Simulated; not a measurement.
# TaF3, a composed functional: a self-consistent calculation at fixed positions

Program: an electronic-structure code (development build), plane waves with its own PAW datasets. The cell is strained, with displaced atoms. It was generated, and needn't be a real material.

## Input

Lengths are in Å, energies in eV and positions fractional. Keys for the starting density, mixing and convergence are left out.

```yaml
crystal:
  lattice:
    - [3.940637, -8.6e-05, -6.0e-06]
    - [-8.6e-05, 3.940618, -3.9e-05]
    - [-6.0e-06, -3.9e-05, 3.940369]
  atoms:
    - { symbol: Ta, position: [0.996894, 0.003047, 0.016086] }
    - { symbol: F, position: [0.524265, 0.999914, 0.971521] }
    - { symbol: F, position: [0.052143, 0.496955, 0.990972] }
    - { symbol: F, position: [0.992057, 0.994027, 0.511342] }
kpoints:
  mp_grid: { grid: [5, 5, 5], shift: [0.0, 0.0, 0.0] }
magnetization:
  spin_polarized: false
scf:
  occupations: { method: fermi_dirac }
  lower_state_search: "off"
hamiltonian:
  pseudopotentials: { kind: paw }
  xc: { exchange: r2scan, correlation: pbesol }
basis:
  ecutwfc: 500
```

## Result

- Free energy: -12391.5289 eV per cell, -3097.8822 eV per atom (its zero depends on the PAW datasets)
- Energy extrapolated to zero smearing: -12391.4791 eV per cell
- Valence electrons: 34
- k-points at the start of the run: 63
- Spin: not polarised

Electrons near each atom are the smooth valence density's integral over a sphere (radii in Å: Ta 1.40, F 0.96). The spheres may overlap, only waves up to 11 Å⁻¹ are summed, and the values aren't ionic charges.

| Atom | Electrons |
|---|---|
| Ta 1 | 12.05 |
| F 2 | 6.88 |
| F 3 | 6.86 |
| F 4 | 6.87 |

Long-wave Fourier components of the smooth valence density, as its integral over the cell times exp(-iG·r), in electrons:

| h k l | d, Å | Re | Im |
|---|---|---|---|
| 1 0 0 | 3.941 | 14.3 | -0.58 |
| 0 1 0 | 3.941 | 14.5 | -0.04 |
| 0 0 1 | 3.940 | 14.4 | 1.03 |
| 1 -1 0 | 2.787 | 1.16 | 2.91 |
| 1 1 0 | 2.786 | 1.10 | 2.87 |
| 0 1 -1 | 2.786 | 0.73 | -0.81 |
| 1 0 -1 | 2.786 | 0.69 | -0.15 |
| 1 0 1 | 2.786 | 0.59 | -1.93 |
| 0 1 1 | 2.786 | 0.68 | -0.02 |
| 1 -1 1 | 2.275 | -8.88 | 1.18 |
| 1 -1 -1 | 2.275 | -8.49 | 3.53 |
| 1 1 -1 | 2.275 | -8.49 | 2.85 |
| 1 1 1 | 2.275 | -8.94 | 0.48 |
| 2 0 0 | 1.970 | 14.3 | -3.08 |

This state isn't known to be the ground state.
